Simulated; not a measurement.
# Ti4C2S2, LDA with spin-orbit coupling: a self-consistent calculation at fixed positions

Program: an electronic-structure code (development build), plane waves with its own PAW datasets. The cell matches entry 9008971 of the Crystallography Open Database, at 0.988 times its volume per atom.

## Input

Lengths are in Å, energies in eV and positions fractional. Keys for the starting density, mixing and convergence are left out.

```yaml
crystal:
  lattice:
    - [1.59856, 2.768786, 0.0]
    - [-1.59856, 2.768786, 0.0]
    - [0.0, 0.0, 11.155063]
  atoms:
    - { symbol: Ti, position: [0.33333, 0.33334, 0.099], spin: 1, spin_axis: [0.0, 0.0, 1.0] }
    - { symbol: Ti, position: [0.66666, 0.66667, 0.599], spin: 1, spin_axis: [0.0, 0.0, 1.0] }
    - { symbol: Ti, position: [0.33333, 0.33334, 0.401], spin: 1, spin_axis: [0.0, 0.0, 1.0] }
    - { symbol: Ti, position: [0.66667, 0.66667, 0.901], spin: 1, spin_axis: [0.0, 0.0, 1.0] }
    - { symbol: C, position: [0.0, 0.0, 0.0] }
    - { symbol: C, position: [0.0, 0.0, 0.5] }
    - { symbol: S, position: [0.66667, 0.66666, 0.25] }
    - { symbol: S, position: [0.33334, 0.33333, 0.75] }
kpoints:
  mp_grid: { grid: [6, 6, 2], shift: [0.0, 0.0, 0.5] }
magnetization:
  noncollinear: true
  spin_orbit: true
scf:
  occupations: { method: fermi_dirac }
hamiltonian:
  pseudopotentials: { kind: paw_fr }
  xc: lda
basis:
  ecutwfc: 420
```

## Result

- Free energy: -12037.9195 eV per cell, -1504.7399 eV per atom (its zero depends on the PAW datasets)
- Energy extrapolated to zero smearing: -12037.8935 eV per cell
- Valence electrons: 68
- k-points at the start of the run: 7
- Spin: spinor wavefunctions, with every site's spin moment under 0.01 μB

Electrons near each atom are the smooth valence density's integral over a sphere (radii in Å: Ti 1.40, C 1.06, S 1.32). The spheres may overlap, only waves up to 11 Å⁻¹ are summed, and the values aren't ionic charges.

| Atom | Electrons |
|---|---|
| Ti 1 | 11.39 |
| Ti 2 | 11.39 |
| Ti 3 | 11.39 |
| Ti 4 | 11.39 |
| C 5 | 3.92 |
| C 6 | 3.92 |
| S 7 | 5.60 |
| S 8 | 5.60 |

Long-wave Fourier components of the smooth valence density, as its integral over the cell times exp(-iG·r), in electrons:

| h k l | d, Å | Re | Im |
|---|---|---|---|
| 0 0 2 | 5.577 | 10.6 | 0.00 |
| 0 0 4 | 2.789 | -12.6 | 0.00 |
| 0 1 0 | 2.769 | -11.5 | 0.00 |
| 1 0 0 | 2.769 | -11.5 | 0.00 |
| 1 1 0 | 2.769 | -11.5 | 0.00 |
| 0 1 1 | 2.687 | -9.72 | 0.00 |
| 0 1 -1 | 2.687 | 9.72 | 0.00 |
| 1 1 1 | 2.687 | 9.72 | 0.00 |
| 1 1 -1 | 2.687 | -9.72 | 0.00 |
| 1 0 1 | 2.687 | -9.72 | 0.00 |
| 1 0 -1 | 2.687 | 9.72 | 0.00 |
| 0 1 2 | 2.480 | 1.53 | 0.00 |
| 0 1 -2 | 2.480 | 1.53 | 0.00 |
| 1 0 2 | 2.480 | 1.53 | 0.00 |

This state isn't known to be the ground state.
